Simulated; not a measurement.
# ThNi5, RPBE: a self-consistent calculation at fixed positions

Program: an electronic-structure code (development build), plane waves with its own PAW datasets. The cell is a known structure type with other elements put in, then strained and with its atoms displaced. It was generated, and needn't be a real material.

## Input

Lengths are in Å, energies in eV and positions fractional. Keys for the starting density, mixing and convergence are left out.

```yaml
crystal:
  lattice:
    - [4.812516, -0.075356, 0.030896]
    - [-2.471518, 4.428086, -0.072827]
    - [0.024821, -0.053228, 4.085046]
  atoms:
    - { symbol: Th, position: [0.007178, 0.010635, 0.019489] }
    - { symbol: Ni, position: [0.534036, 0.987194, 0.472997] }
    - { symbol: Ni, position: [0.502372, 0.506687, 0.48379] }
    - { symbol: Ni, position: [0.025739, 0.504059, 0.509359] }
    - { symbol: Ni, position: [0.305967, 0.662222, 0.982619] }
    - { symbol: Ni, position: [0.677788, 0.334239, 0.047129] }
kpoints:
  mp_grid: { grid: [4, 4, 5], shift: [0.0, 0.5, 0.0] }
magnetization:
  spin_polarized: false
scf:
  occupations: { method: fermi_dirac }
  lower_state_search: "off"
hamiltonian:
  pseudopotentials: { kind: paw }
  xc: rpbe
basis:
  ecutwfc: 420
```

## Result

- Free energy: -42477.3575 eV per cell, -7079.5596 eV per atom (its zero depends on the PAW datasets)
- Energy extrapolated to zero smearing: -42477.2429 eV per cell
- Valence electrons: 102
- k-points at the start of the run: 40
- Spin: not polarised

Electrons near each atom are the smooth valence density's integral over a sphere (radii in Å: Th 1.40, Ni 1.38). The spheres may overlap, only waves up to 11 Å⁻¹ are summed, and the values aren't ionic charges.

| Atom | Electrons |
|---|---|
| Th 1 | 8.64 |
| Ni 2 | 17.84 |
| Ni 3 | 17.88 |
| Ni 4 | 17.98 |
| Ni 5 | 17.96 |
| Ni 6 | 17.90 |

Long-wave Fourier components of the smooth valence density, as the integral over the cell of the density times exp(-iG·r), in electrons:

| h k l | d, Å | Re | Im |
|---|---|---|---|
| 0 1 0 | 4.388 | -25.0 | 1.67 |
| 1 -1 0 | 4.273 | -26.4 | 6.48 |
| 1 0 0 | 4.165 | -21.0 | 0.13 |
| 0 0 1 | 4.084 | -9.48 | -6.86 |
| 0 1 -1 | 3.029 | 8.50 | -1.01 |
| 1 -1 1 | 2.987 | -2.95 | -5.40 |
| 0 1 1 | 2.952 | -0.73 | -2.89 |
| 1 0 -1 | 2.919 | 0.90 | -7.16 |
| 1 -1 -1 | 2.919 | 4.60 | -7.01 |
| 1 0 1 | 2.913 | 11.9 | 3.13 |
| 1 -2 0 | 2.534 | 15.5 | 3.26 |
| 1 1 0 | 2.466 | 14.5 | 4.47 |
| 2 -1 0 | 2.405 | 12.4 | -0.37 |
| 0 2 0 | 2.194 | 24.4 | -0.15 |

This state isn't known to be the ground state. Spin polarisation was switched off, and a magnetic state may lie much lower.
